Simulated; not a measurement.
# SiCo2Mn, PBE: a self-consistent calculation at fixed positions

Program: an electronic-structure code (development build), plane waves with its own PAW datasets. The cell matches entry 1539797 of the Crystallography Open Database, at 0.993 times its volume per atom.

## Input

Lengths are in Å, energies in eV and positions fractional. Keys for the starting density, mixing and convergence are left out.

```yaml
crystal:
  lattice:
    - [0.0, 2.803146, 2.803146]
    - [2.803146, 0.0, 2.803146]
    - [2.803146, 2.803146, 0.0]
  atoms:
    - { symbol: Si, position: [0.5, 0.5, 0.5] }
    - { symbol: Co, position: [0.25, 0.25, 0.25] }
    - { symbol: Co, position: [0.75, 0.75, 0.75] }
    - { symbol: Mn, position: [0.0, 0.0, 0.0] }
kpoints:
  mp_grid: { grid: [6, 6, 6], shift: [0.0, 0.0, 0.0] }
magnetization:
  spin_polarized: false
scf:
  occupations: { method: fermi_dirac }
  lower_state_search: "off"
hamiltonian:
  pseudopotentials: { kind: paw }
  xc: pbe
basis:
  ecutwfc: 420
```

## Result

- Free energy: -14787.3612 eV per cell, -3696.8403 eV per atom (its zero depends on the PAW datasets)
- Energy extrapolated to zero smearing: -14787.1716 eV per cell
- Valence electrons: 53
- k-points at the start of the run: 16
- Spin: not polarised

Electrons near each atom are the smooth valence density's integral over a sphere (radii in Å: Si 1.40, Co 1.39, Mn 1.40). The spheres may overlap, only waves up to 11 Å⁻¹ are summed, and the values aren't ionic charges.

| Atom | Electrons |
|---|---|
| Si 1 | 3.87 |
| Co 2 | 17.18 |
| Co 3 | 17.18 |
| Mn 4 | 15.02 |

Long-wave Fourier components of the smooth valence density, as its integral over the cell times exp(-iG·r), in electrons:

| h k l | d, Å | Re | Im |
|---|---|---|---|
| 0 0 1 | 3.237 | 9.60 | 0.00 |
| 0 1 0 | 3.237 | 9.60 | 0.00 |
| 1 0 0 | 3.237 | 9.60 | 0.00 |
| 1 1 1 | 3.237 | 9.60 | 0.00 |
| 0 1 1 | 2.803 | -13.5 | 0.00 |
| 1 0 1 | 2.803 | -13.5 | 0.00 |
| 1 1 0 | 2.803 | -13.5 | 0.00 |
| 0 1 -1 | 1.982 | 26.3 | 0.00 |
| 1 0 -1 | 1.982 | 26.3 | 0.00 |
| 1 1 2 | 1.982 | 26.3 | 0.00 |
| 1 2 1 | 1.982 | 26.3 | 0.00 |
| 1 -1 0 | 1.982 | 26.3 | 0.00 |
| 2 1 1 | 1.982 | 26.3 | 0.00 |
| 0 1 2 | 1.690 | 6.30 | 0.00 |

This state isn't known to be the ground state.
